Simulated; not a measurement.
# TlBi4As3, a composed functional: a self-consistent calculation at fixed positions

Program: an electronic-structure code (development build), plane waves with its own PAW datasets. The cell is a known structure type with other elements put in, then strained and with its atoms displaced. It was generated, and needn't be a real material.

## Input

Lengths are in Å, energies in eV and positions fractional. Keys for the starting density, mixing and convergence are left out.

```yaml
crystal:
  lattice:
    - [4.670209, -0.05216, 0.022012]
    - [-0.05216, 4.719193, -0.050365]
    - [0.052777, -0.120758, 11.444555]
  atoms:
    - { symbol: Tl, position: [0.914766, 0.998865, 0.489119] }
    - { symbol: Bi, position: [0.939468, 0.526569, 0.175445] }
    - { symbol: Bi, position: [0.502961, 0.004374, 0.148681] }
    - { symbol: Bi, position: [0.001882, 0.513698, 0.822932] }
    - { symbol: Bi, position: [0.466354, 0.99377, 0.842983] }
    - { symbol: As, position: [0.541641, 0.51848, 0.285091] }
    - { symbol: As, position: [0.511807, 0.562833, 0.710546] }
    - { symbol: As, position: [0.032775, 0.021882, 0.008597] }
kpoints:
  mp_grid: { grid: [2, 2, 1], shift: [0, 0, 0] }
magnetization:
  spin_polarized: false
scf:
  occupations: { method: methfessel_paxton, width: 0.0566 }
hamiltonian:
  pseudopotentials: { kind: paw }
  xc: { preset: r2scan0, exx: 0.121 }
basis:
  ecutwfc: 500
```

## Result

The hybrid ran on the mesh above. Its free energy and density were then corrected to a 4×4×2 mesh, by adding the change that an r2SCAN run showed between the two meshes.

- Free energy: -75682.8704 eV per cell, -9460.3588 eV per atom (its zero depends on the PAW datasets)
- Valence electrons: 118
- k-points at the start of the run: 4
- Spin: not polarised

Electrons near each atom are the smooth valence density's integral over a sphere (radii in Å: Tl 1.40, Bi 1.40, As 1.40). The spheres may overlap, only waves up to 11 Å⁻¹ are summed, and the values aren't ionic charges.

| Atom | Electrons |
|---|---|
| Tl 1 | 11.09 |
| Bi 2 | 13.13 |
| Bi 3 | 12.90 |
| Bi 4 | 12.90 |
| Bi 5 | 12.96 |
| As 6 | 14.36 |
| As 7 | 14.16 |
| As 8 | 14.02 |

Long-wave Fourier components of the smooth valence density, as its integral over the cell times exp(-iG·r), in electrons:

| h k l | d, Å | Re | Im |
|---|---|---|---|
| 0 0 1 | 11.442 | 24.5 | -1.21 |
| 0 0 2 | 5.721 | -23.1 | -1.19 |
| 0 1 0 | 4.718 | -1.81 | 7.60 |
| 1 0 0 | 4.669 | -4.58 | 8.39 |
| 0 1 -1 | 4.394 | 14.2 | -1.79 |
| 1 0 1 | 4.337 | 14.8 | -8.34 |
| 0 1 1 | 4.329 | 7.95 | -2.12 |
| 1 0 -1 | 4.310 | -1.32 | -6.58 |
| 0 0 3 | 3.814 | -20.2 | -4.71 |
| 0 1 -2 | 3.678 | 42.0 | -7.81 |
| 1 0 2 | 3.633 | 36.3 | -1.39 |
| 0 1 2 | 3.603 | 44.4 | -8.07 |
| 1 0 -2 | 3.602 | 29.8 | -4.12 |
| 1 -1 0 | 3.356 | 4.47 | -1.80 |

This state isn't known to be the ground state.
